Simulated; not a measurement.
# Al4Li9, r2SCAN: a self-consistent calculation at fixed positions

Program: an electronic-structure code (development build), plane waves with its own PAW datasets. The cell is strained, with displaced atoms. It was generated, and needn't be a real material.

## Input

Lengths are in Å, energies in eV and positions fractional. Keys for the starting density, mixing and convergence are left out.

```yaml
crystal:
  lattice:
    - [-0.155439, 4.473807, -0.007827]
    - [9.725972, -2.563306, 0.124922]
    - [1.38305, -0.039957, -5.225283]
  atoms:
    - { symbol: Al, position: [0.874752, 0.693825, 0.193914] }
    - { symbol: Al, position: [0.186918, 0.289833, 0.752646] }
    - { symbol: Al, position: [0.401936, 0.7811, 0.886539] }
    - { symbol: Al, position: [0.599138, 0.236336, 0.044853] }
    - { symbol: Li, position: [0.991811, 0.00545, 0.028878] }
    - { symbol: Li, position: [0.91845, 0.830579, 0.650651] }
    - { symbol: Li, position: [0.095532, 0.17058, 0.318875] }
    - { symbol: Li, position: [0.220855, 0.47159, 0.140572] }
    - { symbol: Li, position: [0.728905, 0.533397, 0.8597] }
    - { symbol: Li, position: [0.358471, 0.631366, 0.500384] }
    - { symbol: Li, position: [0.708475, 0.381175, 0.451201] }
    - { symbol: Li, position: [0.399821, 0.909474, 0.322345] }
    - { symbol: Li, position: [0.557638, 0.096144, 0.694526] }
kpoints:
  mp_grid: { grid: [4, 2, 4], shift: [0.5, 0.0, 0.0] }
magnetization:
  spin_polarized: false
scf:
  occupations: { method: fermi_dirac, width: 0.0229 }
  lower_state_search: "off"
hamiltonian:
  pseudopotentials: { kind: paw }
  xc: r2scan
basis:
  ecutwfc: 500
```

## Result

- Free energy: -4009.2961 eV per cell, -308.4074 eV per atom (its zero depends on the PAW datasets)
- Energy extrapolated to zero smearing: -4009.2938 eV per cell
- Valence electrons: 39
- k-points at the start of the run: 16
- Spin: not polarised

Electrons near each atom are the smooth valence density's integral over a sphere (radii in Å: Al 1.40, Li 1.40). The spheres may overlap, only waves up to 11 Å⁻¹ are summed, and the values aren't ionic charges.

| Atom | Electrons |
|---|---|
| Al 1 | 1.93 |
| Al 2 | 1.96 |
| Al 3 | 1.94 |
| Al 4 | 2.00 |
| Li 5 | 2.63 |
| Li 6 | 2.75 |
| Li 7 | 2.71 |
| Li 8 | 2.59 |
| Li 9 | 2.65 |
| Li 10 | 2.66 |
| Li 11 | 2.68 |
| Li 12 | 2.62 |
| Li 13 | 2.65 |

Long-wave Fourier components of the smooth valence density, as its integral over the cell times exp(-iG·r), in electrons:

| h k l | d, Å | Re | Im |
|---|---|---|---|
| 0 1 0 | 9.342 | -0.09 | -0.06 |
| 0 0 1 | 5.242 | 0.21 | -0.49 |
| 0 1 1 | 5.136 | -0.63 | -0.14 |
| 0 2 0 | 4.671 | 0.23 | -0.27 |
| 1 -1 0 | 4.411 | 0.90 | -0.87 |
| 1 0 0 | 4.279 | -0.52 | -0.41 |
| 0 1 -1 | 4.160 | 1.09 | -0.82 |
| 0 2 1 | 4.005 | 3.57 | -1.81 |
| 1 -2 0 | 3.750 | 0.51 | -0.32 |
| 1 1 0 | 3.519 | 1.87 | -1.02 |
| 1 -1 -1 | 3.471 | -0.20 | -0.34 |
| 1 0 1 | 3.413 | -1.76 | -1.27 |
| 1 -1 1 | 3.287 | 5.42 | 0.25 |
| 1 -2 -1 | 3.283 | -2.61 | 1.90 |

This state isn't known to be the ground state.
